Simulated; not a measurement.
# O2BiNd2, r2SCAN: a self-consistent calculation at fixed positions

Program: an electronic-structure code (development build), plane waves with its own PAW datasets. The cell is a known structure type with other elements put in, at an estimated volume. It was generated, and needn't be a real material.

## Input

Lengths are in Å, energies in eV and positions fractional. Keys for the starting density, mixing and convergence are left out.

```yaml
crystal:
  lattice:
    - [4.03032, 0.0, 0.0]
    - [-2.01516, 3.490364, 0.0]
    - [0.0, 0.0, 7.113782]
  atoms:
    - { symbol: O, position: [0.3333, 0.6667, 0.62] }
    - { symbol: O, position: [0.6667, 0.3333, 0.38] }
    - { symbol: Bi, position: [0.0, 0.0, 0.0] }
    - { symbol: Nd, position: [0.3333, 0.6667, 0.29] }
    - { symbol: Nd, position: [0.6667, 0.3333, 0.71] }
kpoints:
  mp_grid: { grid: [5, 5, 3], shift: [0.0, 0.0, 0.5] }
magnetization:
  spin_polarized: false
scf:
  occupations: { method: fermi_dirac }
  lower_state_search: standard
hamiltonian:
  pseudopotentials: { kind: paw }
  xc: r2scan
basis:
  ecutwfc: 500
```

## Result

- Free energy: -28241.0677 eV per cell, -5648.2135 eV per atom (its zero depends on the PAW datasets)
- Energy extrapolated to zero smearing: -28240.7660 eV per cell
- Valence electrons: 55
- k-points at the start of the run: 24
- Spin: not polarised

Electrons near each atom are the smooth valence density's integral over a sphere (radii in Å: O 0.95, Bi 1.40, Nd 1.40). The spheres may overlap, only waves up to 11 Å⁻¹ are summed, and the values aren't ionic charges.

| Atom | Electrons |
|---|---|
| O 1 | 5.67 |
| O 2 | 5.67 |
| Bi 3 | 13.16 |
| Nd 4 | 11.55 |
| Nd 5 | 11.55 |

Long-wave Fourier components of the smooth valence density, as its integral over the cell times exp(-iG·r), in electrons:

| h k l | d, Å | Re | Im |
|---|---|---|---|
| 0 0 1 | 7.114 | -1.03 | 0.00 |
| 0 0 2 | 3.557 | -3.84 | 0.00 |
| 0 1 0 | 3.490 | -3.47 | 0.00 |
| 1 0 0 | 3.490 | -3.47 | 0.00 |
| 1 -1 0 | 3.490 | -3.48 | 0.00 |
| 0 1 1 | 3.134 | 19.5 | 0.00 |
| 0 1 -1 | 3.134 | 7.47 | 0.00 |
| 1 0 1 | 3.134 | 7.47 | 0.00 |
| 1 0 -1 | 3.134 | 19.5 | 0.00 |
| 1 -1 1 | 3.134 | 19.5 | 0.00 |
| 1 -1 -1 | 3.134 | 7.48 | 0.00 |
| 0 1 2 | 2.491 | 13.0 | 0.00 |
| 0 1 -2 | 2.491 | 7.65 | 0.00 |
| 1 0 2 | 2.491 | 7.65 | 0.00 |

This state isn't known to be the ground state.
